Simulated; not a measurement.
# Si2Mo6, PBEsol with spin-orbit coupling: a self-consistent calculation at fixed positions

Program: an electronic-structure code (development build), plane waves with its own PAW datasets. The cell is a known structure type with other elements put in, then strained and with its atoms displaced. It was generated, and needn't be a real material.

## Input

Lengths are in Å, energies in eV and positions fractional. Keys for the starting density, mixing and convergence are left out.

```yaml
crystal:
  lattice:
    - [4.876967, 0.029614, 0.0102]
    - [0.029614, 5.040586, 0.107336]
    - [0.0102, 0.107336, 4.914982]
  atoms:
    - { symbol: Si, position: [0.005186, 0.992554, 0.982167] }
    - { symbol: Si, position: [0.502371, 0.50073, 0.497351] }
    - { symbol: Mo, position: [0.249565, 0.012014, 0.489769], spin: 2, spin_axis: [0.00207, 0.02183, 0.99976] }
    - { symbol: Mo, position: [0.48474, 0.753091, 0.981414], spin: 2, spin_axis: [0.00207, 0.02183, 0.99976] }
    - { symbol: Mo, position: [0.748067, 0.99592, 0.492012], spin: 2, spin_axis: [0.00207, 0.02183, 0.99976] }
    - { symbol: Mo, position: [0.505993, 0.259459, 0.984289], spin: 2, spin_axis: [0.00207, 0.02183, 0.99976] }
    - { symbol: Mo, position: [0.982834, 0.50348, 0.753442], spin: 2, spin_axis: [0.00207, 0.02183, 0.99976] }
    - { symbol: Mo, position: [0.011848, 0.510531, 0.249056], spin: 2, spin_axis: [0.00207, 0.02183, 0.99976] }
kpoints:
  mp_grid: { grid: [4, 4, 4], shift: [0.5, 0.5, 0.5] }
magnetization:
  noncollinear: true
  spin_orbit: true
scf:
  occupations: { method: fermi_dirac }
hamiltonian:
  pseudopotentials: { kind: paw_fr }
  xc: pbesol
basis:
  ecutwfc: 420
```

## Result

- Free energy: -30637.2023 eV per cell, -3829.6503 eV per atom (its zero depends on the PAW datasets)
- Energy extrapolated to zero smearing: -30637.1439 eV per cell
- Valence electrons: 92
- k-points at the start of the run: 64
- Spin: spinor wavefunctions, with every site's spin moment under 0.01 μB

Electrons near each atom are the smooth valence density's integral over a sphere (radii in Å: Si 1.40, Mo 1.40). The spheres may overlap, only waves up to 11 Å⁻¹ are summed, and the values aren't ionic charges.

| Atom | Electrons |
|---|---|
| Si 1 | 3.67 |
| Si 2 | 3.67 |
| Mo 3 | 12.95 |
| Mo 4 | 12.91 |
| Mo 5 | 12.94 |
| Mo 6 | 12.88 |
| Mo 7 | 12.96 |
| Mo 8 | 12.92 |

Long-wave Fourier components of the smooth valence density, as its integral over the cell times exp(-iG·r), in electrons:

| h k l | d, Å | Re | Im |
|---|---|---|---|
| 0 1 0 | 5.037 | -0.47 | 0.58 |
| 0 0 1 | 4.912 | 0.20 | 1.36 |
| 1 0 0 | 4.877 | -0.15 | -0.32 |
| 0 1 1 | 3.595 | -15.4 | -0.34 |
| 1 1 0 | 3.524 | -14.1 | 0.48 |
| 1 -1 0 | 3.483 | -14.7 | -1.27 |
| 1 0 1 | 3.467 | -15.9 | -2.33 |
| 1 0 -1 | 3.454 | -12.5 | 1.16 |
| 0 1 -1 | 3.443 | -15.4 | 1.37 |
| 1 1 1 | 2.909 | 3.65 | 0.25 |
| 1 -1 -1 | 2.878 | -2.38 | -0.21 |
| 1 1 -1 | 2.820 | 0.18 | -0.23 |
| 1 -1 1 | 2.805 | -0.75 | -0.14 |
| 0 2 0 | 2.518 | 13.6 | -0.68 |

This state isn't known to be the ground state.
